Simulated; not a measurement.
# Ga2Y, a composed functional: a self-consistent calculation at fixed positions

Program: an electronic-structure code (development build), plane waves with its own PAW datasets. The cell matches entry 1523117 of the Crystallography Open Database, at 0.994 times its volume per atom.

## Input

Lengths are in Å, energies in eV and positions fractional. Keys for the starting density, mixing and convergence are left out.

```yaml
crystal:
  lattice:
    - [4.207854, 0.0, 0.0]
    - [-2.103927, 3.644109, 0.0]
    - [0.0, 0.0, 4.102084]
  atoms:
    - { symbol: Ga, position: [0.3333, 0.6667, 0.5] }
    - { symbol: Ga, position: [0.6666, 0.3333, 0.5] }
    - { symbol: "Y", position: [0.0, 0.0, 0.0] }
kpoints:
  mp_grid: { grid: [3, 3, 3], shift: [0, 0, 0] }
magnetization:
  spin_polarized: false
scf:
  occupations: { method: fermi_dirac }
hamiltonian:
  pseudopotentials: { kind: paw }
  xc: { preset: r2scan0, exx: 0.368 }
basis:
  ecutwfc: 500
```

## Result

The hybrid ran on the mesh above. Its free energy and density were then corrected to a 5×5×5 mesh, by adding the change that an r2SCAN run showed between the two meshes.

- Free energy: -11438.6580 eV per cell, -3812.8860 eV per atom (its zero depends on the PAW datasets)
- Valence electrons: 37
- k-points at the start of the run: 8
- Spin: not polarised

Electrons near each atom are the smooth valence density's integral over a sphere (radii in Å: Ga 1.40, Y 1.40). The spheres may overlap, only waves up to 11 Å⁻¹ are summed, and the values aren't ionic charges.

| Atom | Electrons |
|---|---|
| Ga 1 | 12.30 |
| Ga 2 | 12.30 |
| Y 3 | 8.81 |

Long-wave Fourier components of the smooth valence density, as its integral over the cell times exp(-iG·r), in electrons:

| h k l | d, Å | Re | Im |
|---|---|---|---|
| 0 0 1 | 4.102 | -14.0 | 0.00 |
| 0 1 0 | 3.644 | -3.80 | 0.00 |
| 1 0 0 | 3.644 | -3.78 | 0.00 |
| 1 -1 0 | 3.644 | -3.78 | 0.00 |
| 0 1 1 | 2.724 | 13.1 | 0.00 |
| 0 1 -1 | 2.724 | 13.1 | 0.00 |
| 1 0 1 | 2.724 | 13.2 | 0.00 |
| 1 0 -1 | 2.724 | 13.2 | 0.00 |
| 1 -1 1 | 2.724 | 13.2 | 0.00 |
| 1 -1 -1 | 2.724 | 13.2 | 0.00 |
| 1 1 0 | 2.104 | 17.5 | 0.00 |
| 1 -2 0 | 2.104 | 17.5 | 0.00 |
| 2 -1 0 | 2.104 | 17.5 | 0.01 |
| 0 0 2 | 2.051 | 17.1 | 0.00 |

This state isn't known to be the ground state.
